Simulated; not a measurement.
# Nb, PBE +U with spin-orbit coupling: a self-consistent calculation at fixed positions

Program: an electronic-structure code (development build), plane waves with its own PAW datasets. The cell is a known structure type with other elements put in, at an estimated volume. It was generated, and needn't be a real material.

## Input

Lengths are in Å, energies in eV and positions fractional. Keys for the starting density, mixing and convergence are left out.

```yaml
crystal:
  lattice:
    - [0.0, 2.046733, 2.046733]
    - [2.046733, 0.0, 2.046733]
    - [2.046733, 2.046733, 0.0]
  atoms:
    - { symbol: Nb, position: [0.0, 0.0, 0.0] }
kpoints:
  mp_grid: { grid: [7, 7, 7], shift: [0.0, 0.0, 0.0] }
magnetization:
  noncollinear: true
  spin_orbit: true
scf:
  occupations: { method: fermi_dirac }
hamiltonian:
  pseudopotentials: { kind: paw_fr }
  xc: pbe
  hubbard:
    projectors: all-electron-ortho-atomic
    sites: [{ species: Nb, l: d, u_eff: 5.8 }]
basis:
  ecutwfc: 420
```

## Result

- Free energy: -4545.9807 eV per cell, -4545.9807 eV per atom (its zero depends on the PAW datasets)
- Energy extrapolated to zero smearing: -4545.9575 eV per cell
- Valence electrons: 13
- k-points at the start of the run: 20
- Spin: spinor wavefunctions, with every site's spin moment under 0.01 μB

Electrons near each atom are the smooth valence density's integral over a sphere (radii in Å: Nb 1.40). The spheres may overlap, only waves up to 11 Å⁻¹ are summed, and the values aren't ionic charges.

| Atom | Electrons |
|---|---|
| Nb 1 | 11.66 |

Eigenvalues of the Hubbard occupation matrices (spin and orbital together):

- Nb 1 4d: 0.25 0.25 0.25 0.25 0.25 0.25 0.72 0.72 0.72 0.72

Long-wave Fourier components of the smooth valence density, as its integral over the cell times exp(-iG·r), in electrons:

| h k l | d, Å | Re | Im |
|---|---|---|---|
| 0 0 1 | 2.363 | 4.98 | 0.00 |
| 0 1 0 | 2.363 | 4.98 | 0.00 |
| 1 0 0 | 2.363 | 4.98 | 0.00 |
| 1 1 1 | 2.363 | 4.98 | 0.00 |
| 0 1 1 | 2.047 | 3.88 | 0.00 |
| 1 0 1 | 2.047 | 3.88 | 0.00 |
| 1 1 0 | 2.047 | 3.88 | 0.00 |
| 0 1 -1 | 1.447 | 1.63 | 0.00 |
| 1 0 -1 | 1.447 | 1.63 | 0.00 |
| 1 1 2 | 1.447 | 1.63 | 0.00 |
| 1 2 1 | 1.447 | 1.63 | 0.00 |
| 1 -1 0 | 1.447 | 1.63 | 0.00 |
| 2 1 1 | 1.447 | 1.63 | 0.00 |
| 0 1 2 | 1.234 | 0.71 | 0.00 |

A later search on this cell and these settings reached a lower state, so the state above isn't the ground state.
